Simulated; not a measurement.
# Ni3Eu, LDA: a self-consistent calculation at fixed positions

Program: an electronic-structure code (development build), plane waves with its own PAW datasets. The cell is a known structure type with other elements put in, at an estimated volume. It was generated, and needn't be a real material.

## Input

Lengths are in Å, energies in eV and positions fractional. Keys for the starting density, mixing and convergence are left out.

```yaml
crystal:
  lattice:
    - [3.870241, 0.0, 0.0]
    - [0.0, 3.870241, 0.0]
    - [0.0, 0.0, 3.870241]
  atoms:
    - { symbol: Ni, position: [0.0, 0.5, 0.5], spin: 1.12, spin_axis: [-0.69044, 0.68023, -0.24613] }
    - { symbol: Ni, position: [0.5, 0.0, 0.5], spin: 1.12, spin_axis: [-0.34285, -0.32862, -0.88004] }
    - { symbol: Ni, position: [0.5, 0.5, 0.0], spin: 1.12, spin_axis: [0.98297, 0.18352, -0.00993] }
    - { symbol: Eu, position: [0.0, 0.0, 0.0], spin: 3.92, spin_axis: [-0.54972, -0.81475, 0.18437] }
kpoints:
  mp_grid: { grid: [5, 5, 5], shift: [0.0, 0.0, 0.0] }
magnetization:
  noncollinear: true
  spin_orbit: false
scf:
  occupations: { method: fermi_dirac }
hamiltonian:
  pseudopotentials: { kind: paw }
  xc: lda
basis:
  ecutwfc: 420
```

## Result

The moments were held by a constraint that the input above leaves out: spin_locking {"lock_directions": true}.

- Free energy: -25885.5968 eV per cell, -6471.3992 eV per atom (its zero depends on the PAW datasets)
- Energy extrapolated to zero smearing: -25885.4413 eV per cell
- Valence electrons: 71
- k-points at the start of the run: 27
- Spin: spinor wavefunctions
- Total spin moment of the cell: about (-3.5, -5.2, 1.2) μB

Electrons near each atom are the smooth valence density's integral over a sphere (radii in Å: Ni 1.38, Eu 1.40). The spheres may overlap, only waves up to 11 Å⁻¹ are summed, and the values aren't ionic charges. The spin moments are the program's own, under a smooth weight round each atom that overlaps its neighbours', so an atom can show some of a neighbour's spin and they needn't add up to the total.

| Atom | Electrons | Spin moment (x, y, z), μB |
|---|---|---|
| Ni 1 | 17.65 | -0.02, -0.01, 0.00 |
| Ni 2 | 17.65 | -0.01, -0.02, 0.00 |
| Ni 3 | 17.65 | 0.08, 0.00, 0.00 |
| Eu 4 | 15.18 | -3.31, -4.90, 1.11 |

Long-wave Fourier components of the smooth valence density, as its integral over the cell times exp(-iG·r), in electrons:

| h k l | d, Å | Re | Im |
|---|---|---|---|
| 0 0 1 | 3.870 | -3.35 | 0.00 |
| 0 1 0 | 3.870 | -3.34 | 0.00 |
| 1 0 0 | 3.870 | -3.34 | 0.00 |
| 0 1 1 | 2.737 | -4.15 | 0.00 |
| 0 1 -1 | 2.737 | -4.15 | 0.00 |
| 1 0 1 | 2.737 | -4.15 | 0.00 |
| 1 0 -1 | 2.737 | -4.15 | 0.00 |
| 1 1 0 | 2.737 | -4.15 | 0.00 |
| 1 -1 0 | 2.737 | -4.15 | 0.00 |
| 1 1 1 | 2.235 | 41.1 | 0.00 |
| 1 1 -1 | 2.235 | 41.1 | 0.00 |
| 1 -1 1 | 2.235 | 41.1 | 0.00 |
| 1 -1 -1 | 2.235 | 41.1 | 0.00 |
| 0 0 2 | 1.935 | 36.1 | 0.00 |
